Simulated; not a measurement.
# Fe4In4S4, PBE with spin-orbit coupling: a self-consistent calculation at fixed positions

Program: an electronic-structure code (development build), plane waves with its own PAW datasets. The cell is a known structure type with other elements put in, at an estimated volume. It was generated, and needn't be a real material.

## Input

Lengths are in Å, energies in eV and positions fractional. Keys for the starting density, mixing and convergence are left out.

```yaml
crystal:
  lattice:
    - [5.982544, 0.0, 0.0]
    - [0.0, 5.893104, 0.0]
    - [2.25368, 0.0, 5.541823]
  atoms:
    - { symbol: Fe, position: [0.7, 0.015, 0.3] }
    - { symbol: Fe, position: [0.3, 0.515, 0.2] }
    - { symbol: Fe, position: [0.3, 0.985, 0.7] }
    - { symbol: Fe, position: [0.7, 0.485, 0.8] }
    - { symbol: In, position: [0.149, 0.131, 0.132] }
    - { symbol: In, position: [0.851, 0.631, 0.368] }
    - { symbol: In, position: [0.851, 0.869, 0.868] }
    - { symbol: In, position: [0.149, 0.369, 0.632] }
    - { symbol: S, position: [0.644, 0.145, 0.667] }
    - { symbol: S, position: [0.356, 0.645, 0.833] }
    - { symbol: S, position: [0.356, 0.855, 0.333] }
    - { symbol: S, position: [0.644, 0.355, 0.167] }
kpoints:
  mp_grid: { grid: [3, 3, 3], shift: [0.0, 0.5, 0.0] }
magnetization:
  noncollinear: true
  spin_orbit: true
scf:
  occupations: { method: fermi_dirac, width: 0.012 }
hamiltonian:
  pseudopotentials: { kind: paw_fr }
  xc: pbe
basis:
  ecutwfc: 420
```

## Result

- Free energy: -43930.3154 eV per cell, -3660.8596 eV per atom (its zero depends on the PAW datasets)
- Energy extrapolated to zero smearing: -43930.3105 eV per cell
- Valence electrons: 140
- k-points at the start of the run: 10
- Spin: spinor wavefunctions, with every site's spin moment under 0.01 μB

Electrons near each atom are the smooth valence density's integral over a sphere (radii in Å: Fe 1.40, In 1.40, S 1.32). The spheres may overlap, only waves up to 11 Å⁻¹ are summed, and the values aren't ionic charges.

| Atom | Electrons |
|---|---|
| Fe 1 | 16.28 |
| Fe 2 | 16.28 |
| Fe 3 | 16.28 |
| Fe 4 | 16.28 |
| In 5 | 11.63 |
| In 6 | 11.63 |
| In 7 | 11.63 |
| In 8 | 11.63 |
| S 9 | 5.58 |
| S 10 | 5.58 |
| S 11 | 5.58 |
| S 12 | 5.58 |

Long-wave Fourier components of the smooth valence density, as its integral over the cell times exp(-iG·r), in electrons:

| h k l | d, Å | Re | Im |
|---|---|---|---|
| 1 0 0 | 5.542 | -3.69 | 0.00 |
| 0 1 1 | 4.037 | -3.61 | 0.00 |
| 0 1 -1 | 4.037 | -3.61 | 0.00 |
| 1 1 0 | 4.037 | -8.07 | 0.00 |
| 1 -1 0 | 4.037 | 8.07 | 0.00 |
| 1 1 1 | 3.796 | 43.3 | 0.00 |
| 1 -1 1 | 3.796 | 43.3 | 0.00 |
| 1 0 2 | 2.965 | -29.4 | 0.00 |
| 0 2 0 | 2.947 | 39.9 | 0.00 |
| 1 1 -1 | 2.906 | -10.6 | 0.00 |
| 1 -1 -1 | 2.906 | -10.6 | 0.00 |
| 0 0 2 | 2.771 | -42.4 | 0.00 |
| 2 0 0 | 2.771 | -45.9 | 0.00 |
| 1 1 2 | 2.649 | -13.0 | 0.00 |

A later search on this cell and these settings reached a state 32 meV per atom lower, so the state above isn't the ground state.
